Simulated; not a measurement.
# HgC4F6, BLYP: a self-consistent calculation at fixed positions

Program: an electronic-structure code (development build), plane waves with its own PAW datasets. The cell is strained, with displaced atoms. It was generated, and needn't be a real material.

## Input

Lengths are in Å, energies in eV and positions fractional. Keys for the starting density, mixing and convergence are left out.

```yaml
crystal:
  lattice:
    - [5.051121, 0.064023, 0.041762]
    - [-1.653171, 5.418339, 0.104012]
    - [-2.139329, -2.22782, 5.45765]
  atoms:
    - { symbol: Hg, position: [0.996189, 0.002054, 0.001034] }
    - { symbol: C, position: [0.204803, 0.127685, 0.809375] }
    - { symbol: C, position: [0.786242, 0.865896, 0.190794] }
    - { symbol: F, position: [0.384447, 0.01671, 0.743613] }
    - { symbol: F, position: [0.61218, 0.987572, 0.25333] }
    - { symbol: C, position: [0.187284, 0.316258, 0.731868] }
    - { symbol: C, position: [0.805329, 0.673022, 0.262817] }
    - { symbol: F, position: [0.33117, 0.413226, 0.613388] }
    - { symbol: F, position: [0.667442, 0.592058, 0.381154] }
    - { symbol: F, position: [0.029275, 0.463262, 0.785135] }
    - { symbol: F, position: [0.978432, 0.54414, 0.215473] }
kpoints:
  mp_grid: { grid: [4, 4, 3], shift: [0.5, 0.5, 0.5] }
magnetization:
  spin_polarized: false
scf:
  occupations: { method: fermi_dirac }
  lower_state_search: "off"
hamiltonian:
  pseudopotentials: { kind: paw }
  xc: blyp
basis:
  ecutwfc: 420
```

## Result

- Free energy: -19704.1742 eV per cell, -1791.2886 eV per atom (its zero depends on the PAW datasets)
- Energy extrapolated to zero smearing: -19704.1742 eV per cell
- Valence electrons: 78
- k-points at the start of the run: 24
- Spin: not polarised

Electrons near each atom are the smooth valence density's integral over a sphere (radii in Å: Hg 1.40, C 1.06, F 0.96). The spheres may overlap, only waves up to 11 Å⁻¹ are summed, and the values aren't ionic charges.

| Atom | Electrons |
|---|---|
| Hg 1 | 18.94 |
| C 2 | 4.99 |
| C 3 | 4.96 |
| F 4 | 6.83 |
| F 5 | 6.83 |
| C 6 | 5.49 |
| C 7 | 5.81 |
| F 8 | 6.87 |
| F 9 | 6.94 |
| F 10 | 6.82 |
| F 11 | 6.83 |

Long-wave Fourier components of the smooth valence density, as its integral over the cell times exp(-iG·r), in electrons:

| h k l | d, Å | Re | Im |
|---|---|---|---|
| 0 0 1 | 5.521 | 11.7 | -0.28 |
| 0 1 0 | 5.090 | 8.01 | 0.08 |
| 0 1 -1 | 4.648 | 4.43 | -0.16 |
| 1 0 -1 | 4.497 | -4.40 | 0.33 |
| 1 0 0 | 4.382 | 16.1 | 0.04 |
| 1 -1 0 | 4.229 | 15.7 | 0.61 |
| 1 -1 -1 | 3.571 | 7.11 | 0.40 |
| 0 1 1 | 3.219 | 34.0 | 0.04 |
| 1 1 -1 | 3.200 | 7.02 | 0.02 |
| 1 -1 1 | 3.178 | 4.21 | 0.28 |
| 1 0 -2 | 2.982 | 14.5 | 0.23 |
| 0 1 -2 | 2.892 | 12.2 | -0.15 |
| 1 0 1 | 2.883 | 40.9 | 0.72 |
| 1 1 0 | 2.824 | -13.5 | 0.32 |

This state isn't known to be the ground state.
